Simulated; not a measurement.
# B2Ru3La, BLYP: a self-consistent calculation at fixed positions

Program: an electronic-structure code (development build), plane waves with its own PAW datasets. The cell is a slab in vacuum. It was generated, and needn't be a real material.

## Input

Lengths are in Å, energies in eV and positions fractional. Keys for the starting density, mixing and convergence are left out.

```yaml
crystal:
  lattice:
    - [3.110561, 0.0, 0.0]
    - [0.023181, 5.820417, 0.0]
    - [0.0, 0.0, 16.62314]
  atoms:
    - { symbol: B, position: [0.015083, 0.797387, 0.284732] }
    - { symbol: B, position: [0.954051, 0.803453, 0.07548] }
    - { symbol: Ru, position: [0.540856, 0.527566, 0.019829] }
    - { symbol: Ru, position: [0.520809, 0.055927, 0.033715] }
    - { symbol: Ru, position: [0.495944, 0.807692, 0.176102] }
    - { symbol: La, position: [0.025787, 0.28351, 0.160365] }
kpoints:
  mp_grid: { grid: [6, 3, 1], shift: [0.0, 0.0, 0.0] }
magnetization:
  spin_polarized: false
scf:
  occupations: { method: gaussian, width: 0.1073 }
  lower_state_search: "off"
hamiltonian:
  pseudopotentials: { kind: paw }
  xc: blyp
basis:
  ecutwfc: 420
```

## Result

- Free energy: -24254.0946 eV per cell, -4042.3491 eV per atom (its zero depends on the PAW datasets)
- Energy extrapolated to zero smearing: -24254.0627 eV per cell
- Valence electrons: 65
- k-points at the start of the run: 10
- Spin: not polarised

Electrons near each atom are the smooth valence density's integral over a sphere (radii in Å: B 1.15, Ru 1.40, La 1.40). The spheres may overlap, only waves up to 11 Å⁻¹ are summed, and the values aren't ionic charges.

| Atom | Electrons |
|---|---|
| B 1 | 2.15 |
| B 2 | 2.85 |
| Ru 3 | 14.86 |
| Ru 4 | 15.10 |
| Ru 5 | 15.11 |
| La 6 | 8.38 |

Long-wave Fourier components of the smooth valence density, as the integral over the cell of the density times exp(-iG·r), in electrons:

| h k l | d, Å | Re | Im |
|---|---|---|---|
| 0 0 1 | 16.623 | 45.6 | -32.4 |
| 0 0 2 | 8.312 | 14.2 | -31.3 |
| 0 1 0 | 5.820 | 4.14 | 7.32 |
| 0 0 3 | 5.541 | 4.12 | -12.3 |
| 0 1 1 | 5.493 | 8.53 | -4.17 |
| 0 1 -1 | 5.493 | -6.44 | 5.87 |
| 0 1 2 | 4.768 | -0.67 | -11.4 |
| 0 1 -2 | 4.768 | -6.50 | -2.40 |
| 0 0 4 | 4.156 | 11.7 | -1.95 |
| 0 1 3 | 4.013 | -8.62 | -6.72 |
| 0 1 -3 | 4.013 | -0.28 | -3.57 |
| 0 1 4 | 3.382 | -8.20 | -0.41 |
| 0 1 -4 | 3.382 | 2.44 | 0.41 |
| 0 0 5 | 3.325 | 20.3 | -5.59 |

This state isn't known to be the ground state.
